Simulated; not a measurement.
# Pb4Se8, a composed functional: a self-consistent calculation at fixed positions

Program: an electronic-structure code (development build), plane waves with its own PAW datasets. The cell is a known structure type with other elements put in, then strained and with its atoms displaced. It was generated, and needn't be a real material.

## Input

Lengths are in Å, energies in eV and positions fractional. Keys for the starting density, mixing and convergence are left out.

```yaml
crystal:
  lattice:
    - [6.486321, 0.041517, -0.161189]
    - [0.041517, 6.255602, -0.083228]
    - [-0.161189, -0.083228, 6.395455]
  atoms:
    - { symbol: Pb, position: [0.976799, 0.982305, 0.060756] }
    - { symbol: Pb, position: [0.501564, 0.988687, 0.431966] }
    - { symbol: Pb, position: [0.509851, 0.54098, 0.028923] }
    - { symbol: Pb, position: [0.970142, 0.559737, 0.542158] }
    - { symbol: Se, position: [0.40372, 0.450585, 0.356029] }
    - { symbol: Se, position: [0.125139, 0.620375, 0.857254] }
    - { symbol: Se, position: [0.89641, 0.156995, 0.627334] }
    - { symbol: Se, position: [0.643344, 0.828518, 0.094735] }
    - { symbol: Se, position: [0.598123, 0.612326, 0.605448] }
    - { symbol: Se, position: [0.860707, 0.325463, 0.112447] }
    - { symbol: Se, position: [0.088793, 0.853092, 0.369092] }
    - { symbol: Se, position: [0.378905, 0.052591, 0.884699] }
kpoints:
  mp_grid: { grid: [3, 3, 3], shift: [0.5, 0.5, 0.0] }
magnetization:
  spin_polarized: false
scf:
  occupations: { method: fermi_dirac }
  lower_state_search: "off"
hamiltonian:
  pseudopotentials: { kind: paw }
  xc: { exchange: r2scan, correlation: pbe }
basis:
  ecutwfc: 500
```

## Result

- Free energy: -91483.1686 eV per cell, -7623.5974 eV per atom (its zero depends on the PAW datasets)
- Energy extrapolated to zero smearing: -91483.0694 eV per cell
- Valence electrons: 184
- k-points at the start of the run: 14
- Spin: not polarised

Electrons near each atom are the smooth valence density's integral over a sphere (radii in Å: Pb 1.40, Se 1.40). The spheres may overlap, only waves up to 11 Å⁻¹ are summed, and the values aren't ionic charges.

| Atom | Electrons |
|---|---|
| Pb 1 | 12.55 |
| Pb 2 | 12.06 |
| Pb 3 | 12.79 |
| Pb 4 | 12.51 |
| Se 5 | 15.45 |
| Se 6 | 15.46 |
| Se 7 | 15.01 |
| Se 8 | 16.07 |
| Se 9 | 15.40 |
| Se 10 | 15.33 |
| Se 11 | 15.64 |
| Se 12 | 14.98 |

Long-wave Fourier components of the smooth valence density, as its integral over the cell times exp(-iG·r), in electrons:

| h k l | d, Å | Re | Im |
|---|---|---|---|
| 1 0 0 | 6.480 | -0.05 | 8.24 |
| 0 0 1 | 6.388 | 3.12 | -7.53 |
| 0 1 0 | 6.254 | -3.50 | 18.7 |
| 1 0 -1 | 4.667 | -7.22 | -4.83 |
| 0 1 -1 | 4.528 | 6.53 | 3.01 |
| 1 1 0 | 4.527 | 15.4 | -8.10 |
| 1 -1 0 | 4.473 | 0.16 | 6.39 |
| 1 0 1 | 4.440 | 2.13 | 7.60 |
| 0 1 1 | 4.412 | 10.6 | -5.53 |
| 1 1 -1 | 3.791 | -10.5 | 6.37 |
| 1 -1 -1 | 3.692 | -2.86 | 20.6 |
| 1 -1 1 | 3.637 | -0.35 | -8.46 |
| 1 1 1 | 3.604 | 1.08 | -16.2 |
| 2 0 0 | 3.240 | 43.0 | 4.81 |

This state isn't known to be the ground state.
